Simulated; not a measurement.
# Cd2Sb4S8, a composed functional: a self-consistent calculation at fixed positions

Program: an electronic-structure code (development build), plane waves with its own PAW datasets. The cell is a known structure type with other elements put in, at an estimated volume. It was generated, and needn't be a real material.

## Input

Lengths are in Å, energies in eV and positions fractional. Keys for the starting density, mixing and convergence are left out.

```yaml
crystal:
  lattice:
    - [0.0, 5.441231, 5.441231]
    - [5.441231, 0.0, 5.441231]
    - [5.441231, 5.441231, 0.0]
  atoms:
    - { symbol: Cd, position: [0.0, 0.0, 0.0] }
    - { symbol: Cd, position: [0.25, 0.25, 0.25] }
    - { symbol: Sb, position: [0.625, 0.625, 0.625] }
    - { symbol: Sb, position: [0.125, 0.625, 0.625] }
    - { symbol: Sb, position: [0.625, 0.625, 0.125] }
    - { symbol: Sb, position: [0.625, 0.125, 0.625] }
    - { symbol: S, position: [0.386, 0.386, 0.386] }
    - { symbol: S, position: [0.408, 0.864, 0.864] }
    - { symbol: S, position: [0.386, 0.386, 0.842] }
    - { symbol: S, position: [0.864, 0.408, 0.864] }
    - { symbol: S, position: [0.842, 0.386, 0.386] }
    - { symbol: S, position: [0.864, 0.864, 0.864] }
    - { symbol: S, position: [0.386, 0.842, 0.386] }
    - { symbol: S, position: [0.864, 0.864, 0.408] }
kpoints:
  mp_grid: { grid: [3, 3, 3], shift: [0.0, 0.0, 0.0] }
magnetization:
  spin_polarized: false
scf:
  occupations: { method: gaussian, width: 0.0168 }
  lower_state_search: "off"
hamiltonian:
  pseudopotentials: { kind: paw }
  xc: { exchange: r2scan, correlation: pbe }
basis:
  ecutwfc: 500
```

## Result

- Free energy: -49781.2622 eV per cell, -3555.8044 eV per atom (its zero depends on the PAW datasets)
- Energy extrapolated to zero smearing: -49781.2622 eV per cell
- Valence electrons: 148
- k-points at the start of the run: 4
- Spin: not polarised

Electrons near each atom are the smooth valence density's integral over a sphere (radii in Å: Cd 1.40, Sb 1.40, S 1.32). The spheres may overlap, only waves up to 11 Å⁻¹ are summed, and the values aren't ionic charges.

| Atom | Electrons |
|---|---|
| Cd 1 | 18.63 |
| Cd 2 | 18.63 |
| Sb 3 | 13.02 |
| Sb 4 | 13.02 |
| Sb 5 | 13.02 |
| Sb 6 | 13.02 |
| S 7 | 5.47 |
| S 8 | 5.47 |
| S 9 | 5.47 |
| S 10 | 5.47 |
| S 11 | 5.47 |
| S 12 | 5.47 |
| S 13 | 5.47 |
| S 14 | 5.47 |

Long-wave Fourier components of the smooth valence density, as its integral over the cell times exp(-iG·r), in electrons:

| h k l | d, Å | Re | Im |
|---|---|---|---|
| 0 0 1 | 6.283 | -3.16 | 3.16 |
| 0 1 0 | 6.283 | -3.16 | 3.16 |
| 1 0 0 | 6.283 | -3.16 | 3.16 |
| 1 1 1 | 6.283 | -3.16 | -3.16 |
| 1 2 1 | 3.848 | 31.2 | 0.00 |
| 1 -1 0 | 3.848 | 31.2 | 0.00 |
| 2 1 1 | 3.848 | 31.2 | 0.00 |
| 0 1 -1 | 3.848 | 31.2 | 0.00 |
| 1 0 -1 | 3.848 | 31.2 | 0.00 |
| 1 1 2 | 3.848 | 31.2 | 0.00 |
| 0 2 1 | 3.281 | 26.9 | 26.9 |
| 2 0 1 | 3.281 | 26.9 | 26.9 |
| 0 1 2 | 3.281 | 26.9 | 26.9 |
| 1 0 2 | 3.281 | 26.9 | 26.9 |

This state isn't known to be the ground state.
